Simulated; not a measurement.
# CaZrB3, a composed functional: a self-consistent calculation at fixed positions

Program: an electronic-structure code (development build), plane waves with its own PAW datasets. The cell is a known structure type with other elements put in, at an estimated volume. It was generated, and needn't be a real material.

## Input

Lengths are in Å, energies in eV and positions fractional. Keys for the starting density, mixing and convergence are left out.

```yaml
crystal:
  lattice:
    - [3.910639, 0.0, 0.0]
    - [0.0, 3.910639, 0.0]
    - [0.0, 0.0, 3.910639]
  atoms:
    - { symbol: Ca, position: [0.0, 0.0, 0.0] }
    - { symbol: Zr, position: [0.5, 0.5, 0.5] }
    - { symbol: B, position: [0.5, 0.5, 0.0] }
    - { symbol: B, position: [0.0, 0.5, 0.5] }
    - { symbol: B, position: [0.5, 0.0, 0.5] }
kpoints:
  mp_grid: { grid: [5, 5, 5], shift: [0.0, 0.0, 0.0] }
magnetization:
  spin_polarized: false
scf:
  occupations: { method: fermi_dirac }
  lower_state_search: "off"
hamiltonian:
  pseudopotentials: { kind: paw }
  xc:
    exchange: { pbe: { weight: 1.0, kappa: 0.775, mu: 0.253 } }
    correlation: pbesol
basis:
  ecutwfc: 420
```

## Result

- Free energy: -6504.2011 eV per cell, -1300.8402 eV per atom (its zero depends on the PAW datasets)
- Energy extrapolated to zero smearing: -6504.1702 eV per cell
- Valence electrons: 31
- k-points at the start of the run: 10
- Spin: not polarised

Electrons near each atom are the smooth valence density's integral over a sphere (radii in Å: Ca 1.40, Zr 1.40, B 1.15). The spheres may overlap, only waves up to 11 Å⁻¹ are summed, and the values aren't ionic charges.

| Atom | Electrons |
|---|---|
| Ca 1 | 8.70 |
| Zr 2 | 12.05 |
| B 3 | 3.09 |
| B 4 | 3.09 |
| B 5 | 3.09 |

Long-wave Fourier components of the smooth valence density, as its integral over the cell times exp(-iG·r), in electrons:

| h k l | d, Å | Re | Im |
|---|---|---|---|
| 0 0 1 | 3.911 | -2.95 | 0.00 |
| 0 1 0 | 3.911 | -2.95 | 0.00 |
| 1 0 0 | 3.911 | -2.95 | 0.00 |
| 0 1 1 | 2.765 | 9.59 | 0.00 |
| 0 1 -1 | 2.765 | 9.59 | 0.00 |
| 1 0 1 | 2.765 | 9.59 | 0.00 |
| 1 0 -1 | 2.765 | 9.59 | 0.00 |
| 1 1 0 | 2.765 | 9.59 | 0.00 |
| 1 -1 0 | 2.765 | 9.59 | 0.00 |
| 1 1 1 | 2.258 | 2.41 | 0.00 |
| 1 1 -1 | 2.258 | 2.41 | 0.00 |
| 1 -1 1 | 2.258 | 2.41 | 0.00 |
| 1 -1 -1 | 2.258 | 2.41 | 0.00 |
| 0 0 2 | 1.955 | 7.85 | 0.00 |

This state isn't known to be the ground state.
